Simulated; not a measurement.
# EuSn2Al2, PBE0: a self-consistent calculation at fixed positions

Program: an electronic-structure code (development build), plane waves with its own PAW datasets. The cell is a known structure type with other elements put in, at an estimated volume. It was generated, and needn't be a real material.

## Input

Lengths are in Å, energies in eV and positions fractional. Keys for the starting density, mixing and convergence are left out.

```yaml
crystal:
  lattice:
    - [2.231682, 3.865386, 0.0]
    - [-2.231682, 3.865386, 0.0]
    - [0.0, 0.0, 7.753163]
  atoms:
    - { symbol: Eu, position: [0.0, 0.0, 0.0] }
    - { symbol: Sn, position: [0.33333, 0.33334, 0.2684] }
    - { symbol: Sn, position: [0.66667, 0.66666, 0.7316] }
    - { symbol: Al, position: [0.33333, 0.33334, 0.6383] }
    - { symbol: Al, position: [0.66667, 0.66666, 0.3617] }
kpoints:
  mp_grid: { grid: [3, 3, 1], shift: [0, 0, 0] }
magnetization:
  spin_polarized: false
scf:
  occupations: { method: fermi_dirac }
hamiltonian:
  pseudopotentials: { kind: paw }
  xc: pbe0
basis:
  ecutwfc: 420
```

## Result

The hybrid ran on the mesh above. Its free energy and density were then corrected to a 5×5×3 mesh, by adding the change that a PBE run showed between the two meshes.

- Free energy: -21891.3740 eV per cell, -4378.2748 eV per atom (its zero depends on the PAW datasets)
- Valence electrons: 51
- Spin: not polarised

Electrons near each atom are the smooth valence density's integral over a sphere (radii in Å: Eu 1.40, Sn 1.40, Al 1.40). The spheres may overlap, only waves up to 11 Å⁻¹ are summed, and the values aren't ionic charges.

| Atom | Electrons |
|---|---|
| Eu 1 | 14.51 |
| Sn 2 | 12.45 |
| Sn 3 | 12.45 |
| Al 4 | 1.98 |
| Al 5 | 1.98 |

Long-wave Fourier components of the smooth valence density, as its integral over the cell times exp(-iG·r), in electrons:

| h k l | d, Å | Re | Im |
|---|---|---|---|
| 0 0 1 | 7.753 | 9.20 | 0.00 |
| 0 0 2 | 3.877 | -8.25 | 0.00 |
| 0 1 0 | 3.865 | 0.59 | 0.00 |
| 1 1 0 | 3.865 | 0.59 | 0.00 |
| 1 0 0 | 3.865 | 0.57 | 0.00 |
| 0 1 1 | 3.459 | -2.58 | 0.00 |
| 0 1 -1 | 3.459 | 26.8 | 0.00 |
| 1 1 1 | 3.459 | 26.8 | 0.00 |
| 1 1 -1 | 3.459 | -2.59 | 0.00 |
| 1 0 1 | 3.459 | -2.61 | 0.00 |
| 1 0 -1 | 3.459 | 26.9 | 0.00 |
| 0 1 2 | 2.737 | 18.5 | 0.00 |
| 0 1 -2 | 2.737 | 13.4 | 0.00 |
| 1 0 2 | 2.737 | 18.5 | 0.00 |

A later search on this cell and these settings reached a lower state, so the state above isn't the ground state.
